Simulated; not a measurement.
# SnCoS4Cu2, a composed functional: a self-consistent calculation at fixed positions

Program: an electronic-structure code (development build), plane waves with its own PAW datasets. The cell is a crystal's, with a point defect. It was generated, and needn't be a real material.

## Input

Lengths are in Å, energies in eV and positions fractional. Keys for the starting density, mixing and convergence are left out.

```yaml
crystal:
  lattice:
    - [0.095005, 5.540081, -0.068756]
    - [5.018489, 0.095005, 0.094742]
    - [2.462025, 2.886285, -5.463318]
  atoms:
    - { symbol: Sn, position: [0.475061, 0.526037, 0.030003] }
    - { symbol: Co, position: [0.059023, 0.023391, 0.947091] }
    - { symbol: S, position: [0.364062, 0.360191, 0.751576] }
    - { symbol: S, position: [0.656711, 0.122805, 0.252574] }
    - { symbol: Cu, position: [0.930989, 0.873273, 0.711424] }
    - { symbol: S, position: [0.116404, 0.63888, 0.26843] }
    - { symbol: S, position: [0.706985, 0.230931, 0.498671] }
    - { symbol: Cu, position: [0.276989, 0.751055, 0.46923] }
kpoints:
  mp_grid: { grid: [4, 4, 4], shift: [0.0, 0.0, 0.0] }
magnetization:
  spin_polarized: false
scf:
  occupations: { method: gaussian, width: 0.0812 }
  lower_state_search: "off"
hamiltonian:
  pseudopotentials: { kind: paw }
  xc: { exchange: pbe, correlation: none }
basis:
  ecutwfc: 420
```

## Result

- Free energy: -27751.7569 eV per cell, -3468.9696 eV per atom (its zero depends on the PAW datasets)
- Energy extrapolated to zero smearing: -27751.7424 eV per cell
- Valence electrons: 93
- k-points at the start of the run: 36
- Spin: not polarised

Electrons near each atom are the smooth valence density's integral over a sphere (radii in Å: Sn 1.40, Co 1.39, S 1.32, Cu 1.40). The spheres may overlap, only waves up to 11 Å⁻¹ are summed, and the values aren't ionic charges.

| Atom | Electrons |
|---|---|
| Sn 1 | 12.57 |
| Co 2 | 16.82 |
| S 3 | 5.68 |
| S 4 | 5.57 |
| Cu 5 | 18.69 |
| S 6 | 5.71 |
| S 7 | 5.56 |
| Cu 8 | 18.94 |

Long-wave Fourier components of the smooth valence density, as its integral over the cell times exp(-iG·r), in electrons:

| h k l | d, Å | Re | Im |
|---|---|---|---|
| 0 0 1 | 5.472 | -0.54 | 11.8 |
| 1 0 1 | 4.992 | -2.22 | 22.5 |
| 1 0 0 | 4.889 | 12.6 | -15.2 |
| 0 1 0 | 4.623 | 14.1 | 21.4 |
| 0 1 1 | 4.496 | -3.64 | -0.74 |
| 1 1 1 | 3.786 | -8.30 | -6.35 |
| 1 -1 0 | 3.650 | 14.9 | -3.49 |
| 1 1 0 | 3.128 | 41.7 | 14.0 |
| 1 -1 1 | 3.100 | 40.9 | 26.2 |
| 1 1 2 | 3.099 | 38.5 | -19.9 |
| 1 0 2 | 3.083 | -0.83 | -16.0 |
| 1 0 -1 | 3.010 | 7.99 | -11.7 |
| 0 1 -1 | 3.003 | 5.50 | -28.6 |
| 1 -1 -1 | 2.977 | 25.7 | -27.1 |

This state isn't known to be the ground state.
